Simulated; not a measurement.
# B4N4, r2SCAN: a self-consistent calculation at fixed positions

Program: an electronic-structure code (development build), plane waves with its own PAW datasets. The cell is strained, with displaced atoms. It was generated, and needn't be a real material.

## Input

Lengths are in Å, energies in eV and positions fractional. Keys for the starting density, mixing and convergence are left out.

```yaml
crystal:
  lattice:
    - [-1.775301, 3.748703, 1.935999]
    - [1.787696, -1.750287, 3.636265]
    - [1.741971, 1.827061, 0.06125]
  atoms:
    - { symbol: B, position: [0.992938, 0.992807, 0.013306] }
    - { symbol: B, position: [0.010218, 0.497509, 0.468155] }
    - { symbol: B, position: [0.504874, 0.74306, 0.762087] }
    - { symbol: B, position: [0.497747, 0.24914, 0.252431] }
    - { symbol: "N", position: [0.125571, 0.200931, 0.442994] }
    - { symbol: "N", position: [0.136031, 0.669221, 0.921184] }
    - { symbol: "N", position: [0.616291, 0.927835, 0.191743] }
    - { symbol: "N", position: [0.598285, 0.425458, 0.721004] }
kpoints:
  mp_grid: { grid: [4, 4, 7], shift: [0.5, 0.0, 0.5] }
magnetization:
  spin_polarized: false
scf:
  occupations: { method: fermi_dirac }
  lower_state_search: "off"
hamiltonian:
  pseudopotentials: { kind: paw }
  xc: r2scan
basis:
  ecutwfc: 500
```

## Result

- Free energy: -2174.8293 eV per cell, -271.8537 eV per atom (its zero depends on the PAW datasets)
- Energy extrapolated to zero smearing: -2174.8293 eV per cell
- Valence electrons: 32
- k-points at the start of the run: 56
- Spin: not polarised

Electrons near each atom are the smooth valence density's integral over a sphere (radii in Å: B 1.15, N 1.02). The spheres may overlap, only waves up to 11 Å⁻¹ are summed, and the values aren't ionic charges.

| Atom | Electrons |
|---|---|
| B 1 | 3.86 |
| B 2 | 4.38 |
| B 3 | 4.45 |
| B 4 | 4.46 |
| N 5 | 5.53 |
| N 6 | 5.53 |
| N 7 | 5.52 |
| N 8 | 5.56 |

Long-wave Fourier components of the smooth valence density, as its integral over the cell times exp(-iG·r), in electrons:

| h k l | d, Å | Re | Im |
|---|---|---|---|
| 0 1 0 | 4.366 | -0.84 | -0.35 |
| 1 0 0 | 4.266 | -0.84 | -0.93 |
| 1 -1 0 | 3.302 | 0.13 | 1.18 |
| 1 1 0 | 2.850 | -0.33 | 0.73 |
| 1 0 1 | 2.461 | -0.22 | 0.11 |
| 0 0 1 | 2.374 | 0.40 | 0.27 |
| 0 2 0 | 2.183 | -0.37 | 0.43 |
| 1 -1 1 | 2.163 | 0.17 | -0.09 |
| 0 1 1 | 2.142 | -0.34 | -0.22 |
| 2 0 0 | 2.133 | 3.29 | -9.66 |
| 1 1 1 | 2.125 | 2.19 | 9.74 |
| 1 -2 0 | 2.070 | 2.75 | 9.00 |
| 2 -1 0 | 2.038 | -0.23 | 0.91 |
| 0 1 -1 | 2.034 | 1.42 | 8.94 |

This state isn't known to be the ground state.
